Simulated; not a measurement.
# Pb2Pt4O8, r2SCAN: a self-consistent calculation at fixed positions

Program: an electronic-structure code (development build), plane waves with its own PAW datasets. The cell matches entry 1004132 of the Crystallography Open Database, at 1.003 times its volume per atom.

## Input

Lengths are in Å, energies in eV and positions fractional. Keys for the starting density, mixing and convergence are left out.

```yaml
crystal:
  lattice:
    - [6.12228953, 0.0, 0.0]
    - [-2.83877996, 6.02151765, 0.0]
    - [-1.79072039, -1.61170941, 5.00628126]
  atoms:
    - { symbol: Pb, position: [0.75, 0.8609, 0.143] }
    - { symbol: Pb, position: [0.25, 0.1391, 0.857] }
    - { symbol: Pt, position: [0.0, 0.5, 0.5] }
    - { symbol: Pt, position: [0.5, 0.0, 0.5] }
    - { symbol: Pt, position: [0.0, 0.5, 0.0] }
    - { symbol: Pt, position: [0.5, 0.5, 0.5] }
    - { symbol: O, position: [0.598, 0.282, 0.35] }
    - { symbol: O, position: [0.402, 0.718, 0.65] }
    - { symbol: O, position: [0.336, 0.5, 0.12] }
    - { symbol: O, position: [0.664, 0.5, 0.88] }
    - { symbol: O, position: [0.163, 0.85, 0.176] }
    - { symbol: O, position: [0.837, 0.15, 0.824] }
    - { symbol: O, position: [0.127, 0.274, 0.481] }
    - { symbol: O, position: [0.873, 0.726, 0.519] }
kpoints:
  mp_grid: { grid: [4, 3, 4], shift: [0.0, 0.5, 0.0] }
magnetization:
  spin_polarized: false
scf:
  occupations: { method: gaussian, width: 0.2268 }
  lower_state_search: "off"
hamiltonian:
  pseudopotentials: { kind: paw }
  xc: r2scan
basis:
  ecutwfc: 500
```

## Result

- Free energy: -78528.3673 eV per cell, -5609.1691 eV per atom (its zero depends on the PAW datasets)
- Energy extrapolated to zero smearing: -78528.2853 eV per cell
- Valence electrons: 148
- k-points at the start of the run: 26
- Spin: not polarised

Electrons near each atom are the smooth valence density's integral over a sphere (radii in Å: Pb 1.40, Pt 1.40, O 0.95). The spheres may overlap, only waves up to 11 Å⁻¹ are summed, and the values aren't ionic charges.

| Atom | Electrons |
|---|---|
| Pb 1 | 11.83 |
| Pb 2 | 11.83 |
| Pt 3 | 17.35 |
| Pt 4 | 17.24 |
| Pt 5 | 17.37 |
| Pt 6 | 17.45 |
| O 7 | 5.72 |
| O 8 | 5.72 |
| O 9 | 5.73 |
| O 10 | 5.73 |
| O 11 | 5.66 |
| O 12 | 5.66 |
| O 13 | 5.69 |
| O 14 | 5.69 |

Long-wave Fourier components of the smooth valence density, as the integral over the cell of the density times exp(-iG·r), in electrons:

| h k l | d, Å | Re | Im |
|---|---|---|---|
| 0 1 0 | 5.732 | -24.5 | 0.00 |
| 1 -1 0 | 5.308 | -9.62 | 0.00 |
| 1 0 0 | 5.029 | -1.06 | 0.00 |
| 0 0 1 | 5.006 | -20.2 | 0.00 |
| 1 0 -1 | 4.653 | 18.7 | 0.00 |
| 0 1 -1 | 4.519 | -4.39 | 0.00 |
| 1 -1 -1 | 3.968 | 6.80 | 0.00 |
| 1 -1 1 | 3.385 | 6.64 | 0.00 |
| 1 1 -1 | 3.338 | -13.8 | 0.00 |
| 0 1 1 | 3.302 | 12.5 | 0.00 |
| 1 -2 0 | 3.291 | 3.05 | 0.00 |
| 1 1 0 | 3.094 | -21.2 | 0.00 |
| 1 0 1 | 2.979 | 21.2 | 0.00 |
| 2 -1 -1 | 2.957 | -25.8 | 0.00 |

This state isn't known to be the ground state.
